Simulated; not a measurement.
# N4Be4Ca2, HSE06: a self-consistent calculation at fixed positions

Program: an electronic-structure code (development build), plane waves with its own PAW datasets. The cell is strained, with displaced atoms. It was generated, and needn't be a real material.

## Input

Lengths are in Å, energies in eV and positions fractional. Keys for the starting density, mixing and convergence are left out.

```yaml
crystal:
  lattice:
    - [-2.892373, 2.750551, 3.495864]
    - [2.697544, -2.805618, 3.382882]
    - [2.871364, 2.784609, -3.54038]
  atoms:
    - { symbol: "N", position: [0.336312, 0.823977, 0.157142] }
    - { symbol: "N", position: [0.82809, 0.659558, 0.490371] }
    - { symbol: "N", position: [0.67567, 0.159549, 0.840146] }
    - { symbol: "N", position: [0.170132, 0.334164, 0.495283] }
    - { symbol: Be, position: [0.862008, 0.369294, 0.244744] }
    - { symbol: Be, position: [0.382626, 0.131871, 0.516811] }
    - { symbol: Be, position: [0.132812, 0.626175, 0.750167] }
    - { symbol: Be, position: [0.607788, 0.863991, 0.476354] }
    - { symbol: Ca, position: [0.256886, 0.247663, 0.015988] }
    - { symbol: Ca, position: [0.749785, 0.745225, 0.98725] }
kpoints:
  mp_grid: { grid: [3, 3, 3], shift: [0, 0, 0] }
magnetization:
  spin_polarized: false
scf:
  occupations: { method: fermi_dirac, width: 0.0352 }
hamiltonian:
  pseudopotentials: { kind: paw }
  xc: hse06
basis:
  ecutwfc: 420
```

## Result

The hybrid ran on the mesh above. Its free energy and density were then corrected to a 4×4×5 mesh, by adding the change that a PBE run showed between the two meshes.

- Free energy: -5553.2674 eV per cell, -555.3267 eV per atom (its zero depends on the PAW datasets)
- Valence electrons: 48
- k-points at the start of the run: 14
- Spin: not polarised

Electrons near each atom are the smooth valence density's integral over a sphere (radii in Å: N 1.02, Be 1.31, Ca 1.40). The spheres may overlap, only waves up to 11 Å⁻¹ are summed, and the values aren't ionic charges.

| Atom | Electrons |
|---|---|
| N 1 | 5.13 |
| N 2 | 5.10 |
| N 3 | 5.11 |
| N 4 | 5.09 |
| Be 5 | 4.12 |
| Be 6 | 3.68 |
| Be 7 | 3.96 |
| Be 8 | 4.01 |
| Ca 9 | 8.52 |
| Ca 10 | 8.51 |

Long-wave Fourier components of the smooth valence density, as the integral over the cell of the density times exp(-iG·r), in electrons:

| h k l | d, Å | Re | Im |
|---|---|---|---|
| 1 0 -1 | 4.448 | 0.68 | -0.02 |
| 0 1 -1 | 4.345 | 1.52 | -0.25 |
| 1 0 0 | 4.276 | -0.59 | 0.17 |
| 0 1 0 | 4.208 | -0.42 | 0.13 |
| 1 -1 0 | 3.939 | 7.59 | 0.11 |
| 0 0 1 | 3.907 | 7.94 | -0.53 |
| 1 1 -1 | 3.435 | 6.45 | -0.21 |
| 1 -1 -1 | 2.781 | 3.58 | 0.19 |
| 1 -1 1 | 2.767 | 3.37 | -0.36 |
| 1 1 -2 | 2.648 | -13.5 | 0.20 |
| 2 0 -1 | 2.626 | -13.7 | 0.72 |
| 0 2 -1 | 2.553 | -13.6 | -1.13 |
| 1 1 0 | 2.516 | -13.0 | -0.16 |
| 2 -1 -1 | 2.377 | -7.01 | 0.68 |

This state isn't known to be the ground state.
